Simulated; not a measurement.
# Ce4Pb2Zn9Au, a composed functional: a self-consistent calculation at fixed positions

Program: an electronic-structure code (development build), plane waves with its own PAW datasets. The cell is a crystal's, with a point defect. It was generated, and needn't be a real material.

## Input

Lengths are in Å, energies in eV and positions fractional. Keys for the starting density, mixing and convergence are left out.

```yaml
crystal:
  lattice:
    - [4.485777, 0.0564, 0.100201]
    - [2.138242, -8.398663, 0.057107]
    - [-0.203309, 0.007663, -9.211877]
  atoms:
    - { symbol: Ce, position: [0.78461, 0.398777, 0.750786] }
    - { symbol: Ce, position: [0.211328, 0.595239, 0.253726] }
    - { symbol: Ce, position: [0.97753, 0.000887, 0.000218] }
    - { symbol: Ce, position: [0.996272, 0.002352, 0.49524] }
    - { symbol: Pb, position: [0.446971, 0.105664, 0.756334] }
    - { symbol: Pb, position: [0.571223, 0.883333, 0.227006] }
    - { symbol: Zn, position: [0.193457, 0.650753, 0.883347] }
    - { symbol: Zn, position: [0.831681, 0.365866, 0.388947] }
    - { symbol: Zn, position: [0.849696, 0.350443, 0.090306] }
    - { symbol: Zn, position: [0.157001, 0.630331, 0.610707] }
    - { symbol: Au, position: [0.344933, 0.305046, 0.978813] }
    - { symbol: Zn, position: [0.682409, 0.659637, 0.471586] }
    - { symbol: Zn, position: [0.668318, 0.675547, 0.032703] }
    - { symbol: Zn, position: [0.281493, 0.313879, 0.507748] }
    - { symbol: Zn, position: [0.590939, 0.786191, 0.7627] }
    - { symbol: Zn, position: [0.376869, 0.23023, 0.252166] }
kpoints:
  mp_grid: { grid: [4, 2, 2], shift: [0.0, 0.0, 0.5] }
magnetization:
  spin_polarized: false
scf:
  occupations: { method: methfessel_paxton, width: 0.1451 }
  lower_state_search: "off"
hamiltonian:
  pseudopotentials: { kind: paw }
  xc: { exchange: { rpw86: 0.8, slater: 0.2 }, correlation: pbe }
basis:
  ecutwfc: 420
```

## Result

- Free energy: -93111.6867 eV per cell, -5819.4804 eV per atom (its zero depends on the PAW datasets)
- Energy extrapolated to zero smearing: -93111.7250 eV per cell
- Valence electrons: 203
- k-points at the start of the run: 8
- Spin: not polarised

Electrons near each atom are the smooth valence density's integral over a sphere (radii in Å: Ce 1.40, Pb 1.40, Zn 1.40, Au 1.40). The spheres may overlap, only waves up to 11 Å⁻¹ are summed, and the values aren't ionic charges.

| Atom | Electrons |
|---|---|
| Ce 1 | 9.29 |
| Ce 2 | 9.33 |
| Ce 3 | 9.30 |
| Ce 4 | 9.24 |
| Pb 5 | 12.28 |
| Pb 6 | 12.28 |
| Zn 7 | 11.32 |
| Zn 8 | 11.44 |
| Zn 9 | 11.48 |
| Zn 10 | 11.32 |
| Au 11 | 18.06 |
| Zn 12 | 11.33 |
| Zn 13 | 11.45 |
| Zn 14 | 11.45 |
| Zn 15 | 11.20 |
| Zn 16 | 11.29 |

Long-wave Fourier components of the smooth valence density, as its integral over the cell times exp(-iG·r), in electrons:

| h k l | d, Å | Re | Im |
|---|---|---|---|
| 0 0 1 | 9.205 | 9.86 | -0.19 |
| 0 1 0 | 8.425 | -23.1 | -7.63 |
| 0 1 -1 | 6.223 | 12.8 | -5.93 |
| 0 1 1 | 6.207 | -7.50 | -2.33 |
| 0 0 2 | 4.603 | 11.9 | 4.04 |
| 1 0 0 | 4.358 | -16.0 | -4.54 |
| 1 1 0 | 4.304 | -28.0 | 1.04 |
| 0 2 0 | 4.212 | -32.3 | 1.60 |
| 0 1 -2 | 4.043 | -19.4 | -6.48 |
| 0 1 2 | 4.035 | -12.6 | -11.0 |
| 1 0 -1 | 4.005 | -18.0 | 0.82 |
| 1 1 -1 | 3.965 | 7.57 | 1.07 |
| 1 0 1 | 3.876 | -0.75 | -2.99 |
| 1 1 1 | 3.836 | -8.09 | 6.62 |

This state isn't known to be the ground state.
